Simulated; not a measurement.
# Os8Lu4, a composed functional: a self-consistent calculation at fixed positions

Program: an electronic-structure code (development build), plane waves with its own PAW datasets. The cell is a slab in vacuum. It was generated, and needn't be a real material.

## Input

Lengths are in Å, energies in eV and positions fractional. Keys for the starting density, mixing and convergence are left out.

```yaml
crystal:
  lattice:
    - [5.364365, 0.0, 0.0]
    - [2.533141, -4.520655, 0.0]
    - [0.0, 0.0, 20.922919]
  atoms:
    - { symbol: Os, position: [0.71734, 0.665464, 0.031305] }
    - { symbol: Os, position: [0.012373, 0.019703, 0.245015] }
    - { symbol: Os, position: [0.708153, 0.177438, 0.034485] }
    - { symbol: Os, position: [0.022167, 0.514358, 0.244148] }
    - { symbol: Os, position: [0.817313, 0.88311, 0.140855] }
    - { symbol: Os, position: [0.168356, 0.184982, 0.34256] }
    - { symbol: Os, position: [0.192667, 0.664442, 0.041133] }
    - { symbol: Os, position: [0.502095, 0.032877, 0.239689] }
    - { symbol: Lu, position: [0.178028, 0.209926, 0.108987] }
    - { symbol: Lu, position: [0.481639, 0.563803, 0.317307] }
    - { symbol: Lu, position: [0.493439, 0.517803, 0.157917] }
    - { symbol: Lu, position: [0.825015, 0.832382, 0.366702] }
kpoints:
  mp_grid: { grid: [4, 4, 1], shift: [0.5, 0.5, 0.0] }
magnetization:
  spin_polarized: false
scf:
  occupations: { method: methfessel_paxton, width: 0.2541 }
  lower_state_search: "off"
hamiltonian:
  pseudopotentials: { kind: paw }
  xc: { exchange: r2scan, correlation: pbe }
basis:
  ecutwfc: 500
```

## Result

- Free energy: -150124.0827 eV per cell, -12510.3402 eV per atom (its zero depends on the PAW datasets)
- Energy extrapolated to zero smearing: -150124.0802 eV per cell
- Valence electrons: 228
- k-points at the start of the run: 8
- Spin: not polarised

Electrons near each atom are the smooth valence density's integral over a sphere (radii in Å: Os 1.40, Lu 1.40). The spheres may overlap, only waves up to 11 Å⁻¹ are summed, and the values aren't ionic charges.

| Atom | Electrons |
|---|---|
| Os 1 | 14.82 |
| Os 2 | 15.11 |
| Os 3 | 14.87 |
| Os 4 | 15.12 |
| Os 5 | 15.04 |
| Os 6 | 14.94 |
| Os 7 | 14.90 |
| Os 8 | 15.10 |
| Lu 9 | 22.99 |
| Lu 10 | 22.98 |
| Lu 11 | 23.02 |
| Lu 12 | 22.88 |

Long-wave Fourier components of the smooth valence density, as the integral over the cell of the density times exp(-iG·r), in electrons:

| h k l | d, Å | Re | Im |
|---|---|---|---|
| 0 0 1 | 20.923 | 55.7 | -161 |
| 0 0 2 | 10.461 | -36.8 | -28.3 |
| 0 0 3 | 6.974 | 36.4 | -23.9 |
| 0 0 4 | 5.231 | -16.3 | -46.8 |
| 1 0 0 | 4.680 | -0.82 | 6.78 |
| 1 0 1 | 4.567 | -5.45 | 1.32 |
| 1 0 -1 | 4.567 | -1.71 | -3.28 |
| 1 1 0 | 4.546 | -2.01 | 10.8 |
| 0 1 0 | 4.521 | -5.33 | 12.2 |
| 1 1 1 | 4.443 | 10.9 | 3.71 |
| 1 1 -1 | 4.443 | 2.50 | 0.02 |
| 0 1 1 | 4.419 | -2.94 | -6.12 |
| 0 1 -1 | 4.419 | -15.5 | -10.8 |
| 1 0 2 | 4.272 | -5.05 | 16.7 |

This state isn't known to be the ground state.
